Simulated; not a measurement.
# Eu4O6Zr2, r2SCAN: a self-consistent calculation at fixed positions

Program: an electronic-structure code (development build), plane waves with its own PAW datasets. The cell is a known structure type with other elements put in, at an estimated volume. It was generated, and needn't be a real material.

## Input

Lengths are in Å, energies in eV and positions fractional. Keys for the starting density, mixing and convergence are left out.

```yaml
crystal:
  lattice:
    - [3.229876, 5.392721, 0.0]
    - [3.229876, -5.392721, 0.0]
    - [2.474349, 0.0, -5.974193]
  atoms:
    - { symbol: Eu, position: [0.733, 0.267, 0.75] }
    - { symbol: Eu, position: [0.267, 0.733, 0.25] }
    - { symbol: O, position: [0.5, 0.0, 0.5] }
    - { symbol: O, position: [0.0, 0.5, 0.0] }
    - { symbol: Zr, position: [0.0919, 0.9081, 0.75] }
    - { symbol: Zr, position: [0.9081, 0.0919, 0.25] }
    - { symbol: O, position: [0.8394, 0.6762, 0.5221] }
    - { symbol: O, position: [0.3238, 0.1606, 0.9779] }
    - { symbol: O, position: [0.1606, 0.3238, 0.4779] }
    - { symbol: O, position: [0.6762, 0.8394, 0.0221] }
    - { symbol: Eu, position: [0.4195, 0.5805, 0.75] }
    - { symbol: Eu, position: [0.5805, 0.4195, 0.25] }
kpoints:
  mp_grid: { grid: [4, 4, 3], shift: [0.0, 0.0, 0.0] }
magnetization:
  spin_polarized: false
scf:
  occupations: { method: fermi_dirac }
  lower_state_search: standard
hamiltonian:
  pseudopotentials: { kind: paw }
  xc: r2scan
basis:
  ecutwfc: 500
```

## Result

- Free energy: -46907.6285 eV per cell, -3908.9690 eV per atom (its zero depends on the PAW datasets)
- Energy extrapolated to zero smearing: -46907.3522 eV per cell
- Valence electrons: 128
- k-points at the start of the run: 26 (the crystal's symmetry wasn't imposed)
- Spin: not polarised

Electrons near each atom are the smooth valence density's integral over a sphere (radii in Å: Eu 1.40, O 0.95, Zr 1.40). The spheres may overlap, only waves up to 11 Å⁻¹ are summed, and the values aren't ionic charges.

| Atom | Electrons |
|---|---|
| Eu 1 | 14.80 |
| Eu 2 | 14.80 |
| O 3 | 5.60 |
| O 4 | 5.60 |
| Zr 5 | 9.79 |
| Zr 6 | 9.79 |
| O 7 | 5.61 |
| O 8 | 5.60 |
| O 9 | 5.60 |
| O 10 | 5.61 |
| Eu 11 | 14.79 |
| Eu 12 | 14.79 |

Long-wave Fourier components of the smooth valence density, as its integral over the cell times exp(-iG·r), in electrons:

| h k l | d, Å | Re | Im |
|---|---|---|---|
| 1 -1 0 | 5.393 | -4.43 | 0.00 |
| 0 1 0 | 5.222 | -10.5 | -0.01 |
| 1 0 0 | 5.222 | -10.5 | -0.01 |
| 0 1 1 | 4.810 | 3.47 | -0.01 |
| 1 0 1 | 4.810 | -3.47 | 0.01 |
| 1 -1 1 | 4.003 | 1.46 | -0.01 |
| 1 -1 -1 | 4.003 | -1.46 | -0.01 |
| 0 1 -1 | 3.407 | -3.80 | 0.01 |
| 1 0 -1 | 3.407 | 3.80 | -0.01 |
| 1 -2 0 | 3.080 | 3.25 | 0.02 |
| 2 -1 0 | 3.080 | 3.25 | -0.02 |
| 0 1 2 | 3.074 | 14.4 | 0.01 |
| 1 0 2 | 3.074 | 14.4 | 0.01 |
| 1 -2 -1 | 2.988 | -22.4 | 0.00 |

This state isn't known to be the ground state.
